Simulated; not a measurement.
# Sb2Eu2Ag2, a composed functional: a self-consistent calculation at fixed positions

Program: an electronic-structure code (development build), plane waves with its own PAW datasets. The cell matches entry 7209336 of the Crystallography Open Database, at 1.005 times its volume per atom.

## Input

Lengths are in Å, energies in eV and positions fractional. Keys for the starting density, mixing and convergence are left out.

```yaml
crystal:
  lattice:
    - [2.381372, 4.124657, 0.0]
    - [-2.381372, 4.124657, 0.0]
    - [0.0, 0.0, 8.296491]
  atoms:
    - { symbol: Sb, position: [0.3333, 0.3334, 0.25] }
    - { symbol: Sb, position: [0.6666, 0.6667, 0.75] }
    - { symbol: Eu, position: [0.0, 0.0, 0.0] }
    - { symbol: Eu, position: [0.0, 0.0, 0.5] }
    - { symbol: Ag, position: [0.3333, 0.3334, 0.75] }
    - { symbol: Ag, position: [0.6666, 0.6667, 0.25] }
kpoints:
  mp_grid: { grid: [5, 5, 2], shift: [0.0, 0.0, 0.5] }
magnetization:
  spin_polarized: false
scf:
  occupations: { method: fermi_dirac }
  lower_state_search: standard
hamiltonian:
  pseudopotentials: { kind: paw }
  xc: { exchange: r2scan, correlation: pbesol }
basis:
  ecutwfc: 500
```

## Result

- Free energy: -45814.5855 eV per cell, -7635.7642 eV per atom (its zero depends on the PAW datasets)
- Energy extrapolated to zero smearing: -45814.4350 eV per cell
- Valence electrons: 102
- k-points at the start of the run: 25 (the crystal's symmetry wasn't imposed)
- Spin: not polarised

Electrons near each atom are the smooth valence density's integral over a sphere (radii in Å: Sb 1.40, Eu 1.40, Ag 1.40). The spheres may overlap, only waves up to 11 Å⁻¹ are summed, and the values aren't ionic charges.

| Atom | Electrons |
|---|---|
| Sb 1 | 13.25 |
| Sb 2 | 13.25 |
| Eu 3 | 14.67 |
| Eu 4 | 14.67 |
| Ag 5 | 18.15 |
| Ag 6 | 18.15 |

Long-wave Fourier components of the smooth valence density, as its integral over the cell times exp(-iG·r), in electrons:

| h k l | d, Å | Re | Im |
|---|---|---|---|
| 0 0 2 | 4.148 | -28.4 | 0.00 |
| 0 1 0 | 4.125 | -2.15 | 0.01 |
| 1 0 0 | 4.125 | -2.15 | -0.01 |
| 1 1 0 | 4.125 | -2.13 | 0.00 |
| 0 1 1 | 3.693 | 6.83 | 0.00 |
| 0 1 -1 | 3.693 | -6.83 | 0.00 |
| 1 0 1 | 3.693 | 6.83 | 0.00 |
| 1 0 -1 | 3.693 | -6.83 | 0.00 |
| 1 1 1 | 3.693 | -6.84 | 0.00 |
| 1 1 -1 | 3.693 | 6.84 | 0.00 |
| 0 1 2 | 2.925 | 39.9 | -0.01 |
| 0 1 -2 | 2.925 | 39.9 | -0.01 |
| 1 0 2 | 2.925 | 39.9 | 0.01 |
| 1 0 -2 | 2.925 | 39.9 | 0.01 |

This state isn't known to be the ground state.
